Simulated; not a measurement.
# N2Ti2I2, PBE0: a self-consistent calculation at fixed positions

Program: an electronic-structure code (development build), plane waves with its own PAW datasets. The cell matches entry 1537488 of the Crystallography Open Database, at 1.015 times its volume per atom.

## Input

Lengths are in Å, energies in eV and positions fractional. Keys for the starting density, mixing and convergence are left out.

```yaml
crystal:
  lattice:
    - [3.960199, 0.0, 0.0]
    - [0.0, 3.532124, 0.0]
    - [0.0, 0.0, 8.998626]
  atoms:
    - { symbol: "N", position: [0.0, 0.0, 0.97], spin: 0.0 }
    - { symbol: "N", position: [0.5, 0.5, 0.03], spin: 0.0 }
    - { symbol: Ti, position: [0.0, 0.5, 0.08], spin: 1.0 }
    - { symbol: Ti, position: [0.5, 0.0, 0.92], spin: 1.0 }
    - { symbol: I, position: [0.0, 0.0, 0.315], spin: 0.0 }
    - { symbol: I, position: [0.5, 0.5, 0.685], spin: 0.0 }
kpoints:
  mp_grid: { grid: [3, 3, 1], shift: [0, 0, 0] }
magnetization:
  spin_polarized: true
scf:
  occupations: { method: gaussian, width: 0.1007 }
hamiltonian:
  pseudopotentials: { kind: paw }
  xc: pbe0
basis:
  ecutwfc: 420
```

## Result

The hybrid ran on the mesh above. Its free energy and density were then corrected to a 5×5×2 mesh, by adding the change that a PBE run showed between the two meshes.

- Free energy: -20807.2631 eV per cell, -3467.8772 eV per atom (its zero depends on the PAW datasets)
- Valence electrons: 68
- k-points at the start of the run: 4
- Spin: collinear, with every site's spin moment under 0.01 μB

Electrons near each atom are the smooth valence density's integral over a sphere (radii in Å: N 1.02, Ti 1.40, I 1.40). The spheres may overlap, only waves up to 11 Å⁻¹ are summed, and the values aren't ionic charges.

| Atom | Electrons |
|---|---|
| N 1 | 5.02 |
| N 2 | 5.02 |
| Ti 3 | 11.40 |
| Ti 4 | 11.40 |
| I 5 | 15.18 |
| I 6 | 15.18 |

Long-wave Fourier components of the smooth valence density, as its integral over the cell times exp(-iG·r), in electrons:

| h k l | d, Å | Re | Im |
|---|---|---|---|
| 0 0 1 | 8.999 | 16.3 | 0.00 |
| 0 0 2 | 4.499 | -0.34 | 0.00 |
| 1 0 1 | 3.625 | 0.00 | -27.8 |
| 1 0 -1 | 3.625 | 0.00 | 27.8 |
| 0 1 1 | 3.288 | 0.00 | -11.3 |
| 0 1 -1 | 3.288 | 0.00 | 11.3 |
| 0 0 3 | 2.999 | 25.8 | 0.00 |
| 1 0 2 | 2.973 | 0.00 | 5.09 |
| 1 0 -2 | 2.973 | 0.00 | -5.09 |
| 0 1 2 | 2.778 | 0.00 | 27.5 |
| 0 1 -2 | 2.778 | 0.00 | -27.5 |
| 1 1 0 | 2.636 | 11.4 | 0.00 |
| 1 -1 0 | 2.636 | 11.4 | 0.00 |
| 1 1 1 | 2.530 | -11.8 | 0.00 |

This state isn't known to be the ground state. A hybrid can settle in a wrong state on a partly filled d or f shell, so these values are doubtful.
